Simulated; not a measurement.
# NdO, PBE +U with spin-orbit coupling: a self-consistent calculation at fixed positions

Program: an electronic-structure code (development build), plane waves with its own PAW datasets. The cell is a known structure type with other elements put in, at an estimated volume, with no exact symmetry. It was generated, and needn't be a real material.

## Input

Lengths are in Å, energies in eV and positions fractional. Keys for the starting density, mixing and convergence are left out.

```yaml
crystal:
  lattice:
    - [0.0, 2.61812904, 2.61812904]
    - [2.61812904, 0.0, 2.61812904]
    - [2.61812904, 2.61812904, 0.0]
  atoms:
    - { symbol: Nd, position: [0.010856718, 0.994759064, 0.035013155] }
    - { symbol: O, position: [0.4863746, 0.504703469, 0.518342175] }
kpoints:
  mp_grid: { grid: [6, 6, 6], shift: [0.0, 0.0, 0.0] }
magnetization:
  noncollinear: true
  spin_orbit: true
scf:
  occupations: { method: fermi_dirac, width: 0.026 }
hamiltonian:
  pseudopotentials: { kind: paw_fr }
  xc: pbe
  hubbard:
    projectors: all-electron-ortho-atomic
    sites: [{ species: Nd, l: f, u_eff: 4.54 }]
basis:
  ecutwfc: 420
```

## Result

- Free energy: -7905.4437 eV per cell, -3952.7219 eV per atom (its zero depends on the PAW datasets)
- Energy extrapolated to zero smearing: -7905.4409 eV per cell
- Valence electrons: 20
- k-points at the start of the run: 112
- Spin: spinor wavefunctions, with every site's spin moment under 0.01 μB

Electrons near each atom are the smooth valence density's integral over a sphere (radii in Å: Nd 1.40, O 0.95). The spheres may overlap, only waves up to 11 Å⁻¹ are summed, and the values aren't ionic charges.

| Atom | Electrons |
|---|---|
| Nd 1 | 11.62 |
| O 2 | 5.59 |

Eigenvalues of the Hubbard occupation matrices (spin and orbital together):

- Nd 1 4f: 0.00 0.00 0.01 0.01 0.01 0.01 0.01 0.01 0.01 0.01 0.81 0.81 0.97 0.97

Long-wave Fourier components of the smooth valence density, as its integral over the cell times exp(-iG·r), in electrons:

| h k l | d, Å | Re | Im |
|---|---|---|---|
| 0 0 1 | 3.023 | 2.05 | -0.94 |
| 0 1 0 | 3.023 | 2.19 | 0.36 |
| 1 0 0 | 3.023 | 2.19 | -0.84 |
| 1 1 1 | 3.023 | 1.98 | -1.43 |
| 0 1 1 | 2.618 | 9.51 | -1.62 |
| 1 0 1 | 2.618 | 9.42 | -1.69 |
| 1 1 0 | 2.618 | 9.64 | 0.04 |
| 0 1 -1 | 1.851 | 5.17 | 0.88 |
| 1 0 -1 | 1.851 | 5.20 | 0.93 |
| 1 1 2 | 1.851 | 4.94 | -1.65 |
| 1 2 1 | 1.851 | 5.19 | -0.81 |
| 1 -1 0 | 1.851 | 5.23 | 0.04 |
| 2 1 1 | 1.851 | 5.13 | -0.75 |
| 0 1 2 | 1.579 | -0.56 | -0.07 |

This state isn't known to be the ground state. An open f shell has many self-consistent states, and a run often ends in a higher one.
